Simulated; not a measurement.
# O4I2Bi2Ba2, PBE: a self-consistent calculation at fixed positions

Program: an electronic-structure code (development build), plane waves with its own PAW datasets. The cell is strained, with displaced atoms. It was generated, and needn't be a real material.

## Input

Lengths are in Å, energies in eV and positions fractional. Keys for the starting density, mixing and convergence are left out.

```yaml
crystal:
  lattice:
    - [6.066885, 0.04287, -0.002023]
    - [2.983755, -7.025423, 0.059013]
    - [0.001947, 0.049837, -5.818498]
  atoms:
    - { symbol: O, position: [0.274644, 0.004206, 0.007683] }
    - { symbol: O, position: [0.755926, 0.013957, 0.489106] }
    - { symbol: O, position: [0.712419, 0.004616, 0.978218] }
    - { symbol: O, position: [0.280435, 0.024569, 0.517815] }
    - { symbol: I, position: [0.779444, 0.510096, 0.744852] }
    - { symbol: I, position: [0.266106, 0.48363, 0.224885] }
    - { symbol: Bi, position: [0.071518, 0.852387, 0.721202] }
    - { symbol: Bi, position: [0.953919, 0.125559, 0.292764] }
    - { symbol: Ba, position: [0.424476, 0.19888, 0.755185] }
    - { symbol: Ba, position: [0.634431, 0.784612, 0.299796] }
kpoints:
  mp_grid: { grid: [3, 3, 3], shift: [0.0, 0.5, 0.0] }
magnetization:
  spin_polarized: false
scf:
  occupations: { method: fermi_dirac }
  lower_state_search: "off"
hamiltonian:
  pseudopotentials: { kind: paw }
  xc: pbe
basis:
  ecutwfc: 420
```

## Result

- Free energy: -53992.4013 eV per cell, -5399.2401 eV per atom (its zero depends on the PAW datasets)
- Energy extrapolated to zero smearing: -53992.4013 eV per cell
- Valence electrons: 108
- k-points at the start of the run: 14
- Spin: not polarised

Electrons near each atom are the smooth valence density's integral over a sphere (radii in Å: O 0.95, I 1.40, Bi 1.40, Ba 1.40). The spheres may overlap, only waves up to 11 Å⁻¹ are summed, and the values aren't ionic charges.

| Atom | Electrons |
|---|---|
| O 1 | 5.50 |
| O 2 | 5.72 |
| O 3 | 5.56 |
| O 4 | 5.63 |
| I 5 | 15.14 |
| I 6 | 15.13 |
| Bi 7 | 12.54 |
| Bi 8 | 12.73 |
| Ba 9 | 7.61 |
| Ba 10 | 7.44 |

Long-wave Fourier components of the smooth valence density, as the integral over the cell of the density times exp(-iG·r), in electrons:

| h k l | d, Å | Re | Im |
|---|---|---|---|
| 0 1 0 | 7.046 | 13.7 | -1.02 |
| 0 0 1 | 5.818 | -5.38 | 1.54 |
| 1 0 0 | 5.601 | 9.33 | 0.04 |
| 1 1 0 | 5.544 | 2.86 | 1.94 |
| 0 1 -1 | 4.524 | 1.84 | -0.93 |
| 0 1 1 | 4.449 | -11.6 | -0.50 |
| 1 0 1 | 4.050 | -16.1 | -2.36 |
| 1 1 -1 | 4.026 | -12.5 | 5.97 |
| 1 0 -1 | 4.020 | 6.64 | -5.31 |
| 1 1 1 | 4.001 | 5.69 | 0.80 |
| 1 -1 0 | 3.740 | 8.43 | -2.11 |
| 1 2 0 | 3.689 | 9.20 | -0.06 |
| 0 2 0 | 3.523 | 31.7 | -3.22 |
| 1 -1 1 | 3.166 | 39.6 | -6.89 |

This state isn't known to be the ground state.
